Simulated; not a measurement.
# SnNdAu, PBE with spin-orbit coupling: a self-consistent calculation at fixed positions

Program: an electronic-structure code (development build), plane waves with its own PAW datasets. The cell is a known structure type with other elements put in, then strained and with its atoms displaced. It was generated, and needn't be a real material.

## Input

Lengths are in Å, energies in eV and positions fractional. Keys for the starting density, mixing and convergence are left out.

```yaml
crystal:
  lattice:
    - [-0.017919, 3.303024, 3.3147]
    - [3.317485, -0.011809, 3.30859]
    - [3.282041, 3.261469, 0.023636]
  atoms:
    - { symbol: Sn, position: [0.987235, 0.955646, 0.967049] }
    - { symbol: Nd, position: [0.517623, 0.490885, 0.522841], spin: 3, spin_axis: [0.70932, 0.70487, 0.00511] }
    - { symbol: Au, position: [0.318346, 0.237959, 0.223058] }
kpoints:
  mp_grid: { grid: [5, 5, 5], shift: [0.0, 0.5, 0.5] }
magnetization:
  noncollinear: true
  spin_orbit: true
scf:
  occupations: { method: cold, width: 0.216 }
hamiltonian:
  pseudopotentials: { kind: paw_fr }
  xc: pbe
basis:
  ecutwfc: 420
```

## Result

- Free energy: -26552.5534 eV per cell, -8850.8511 eV per atom (its zero depends on the PAW datasets)
- Energy extrapolated to zero smearing: -26552.5598 eV per cell
- Valence electrons: 47
- k-points at the start of the run: 125
- Spin: spinor wavefunctions
- Total spin moment of the cell: about (2.0, -2.1, -0.5) μB

Electrons near each atom are the smooth valence density's integral over a sphere (radii in Å: Sn 1.40, Nd 1.40, Au 1.40). The spheres may overlap, only waves up to 11 Å⁻¹ are summed, and the values aren't ionic charges. The spin moments are the program's own, under a smooth weight round each atom that overlaps its neighbours', so an atom can show some of a neighbour's spin and they needn't add up to the total.

| Atom | Electrons | Spin moment (x, y, z), μB |
|---|---|---|
| Sn 1 | 12.47 | -0.01, 0.01, 0.00 |
| Nd 2 | 11.74 | 1.90, -1.99, -0.42 |
| Au 3 | 18.17 | -0.01, 0.01, 0.00 |

Long-wave Fourier components of the smooth valence density, as its integral over the cell times exp(-iG·r), in electrons:

| h k l | d, Å | Re | Im |
|---|---|---|---|
| 1 0 0 | 3.834 | -4.51 | -11.0 |
| 0 1 0 | 3.825 | 2.01 | -11.7 |
| 1 1 1 | 3.807 | 2.47 | 20.6 |
| 0 0 1 | 3.770 | 3.57 | -10.4 |
| 0 1 1 | 3.308 | 2.86 | 0.42 |
| 1 1 0 | 3.300 | 3.75 | 7.09 |
| 1 0 1 | 3.288 | 3.33 | 3.90 |
| 1 -1 0 | 2.351 | 18.5 | -6.34 |
| 1 2 1 | 2.343 | 17.4 | 3.12 |
| 2 1 1 | 2.340 | 16.5 | -2.69 |
| 1 0 -1 | 2.330 | 17.9 | -5.65 |
| 0 1 -1 | 2.318 | 19.2 | 0.48 |
| 1 1 2 | 2.313 | 17.3 | 2.76 |
| 0 2 1 | 2.004 | -1.67 | 10.3 |

This state isn't known to be the ground state. An open f shell has many self-consistent states, and a run often ends in a higher one.
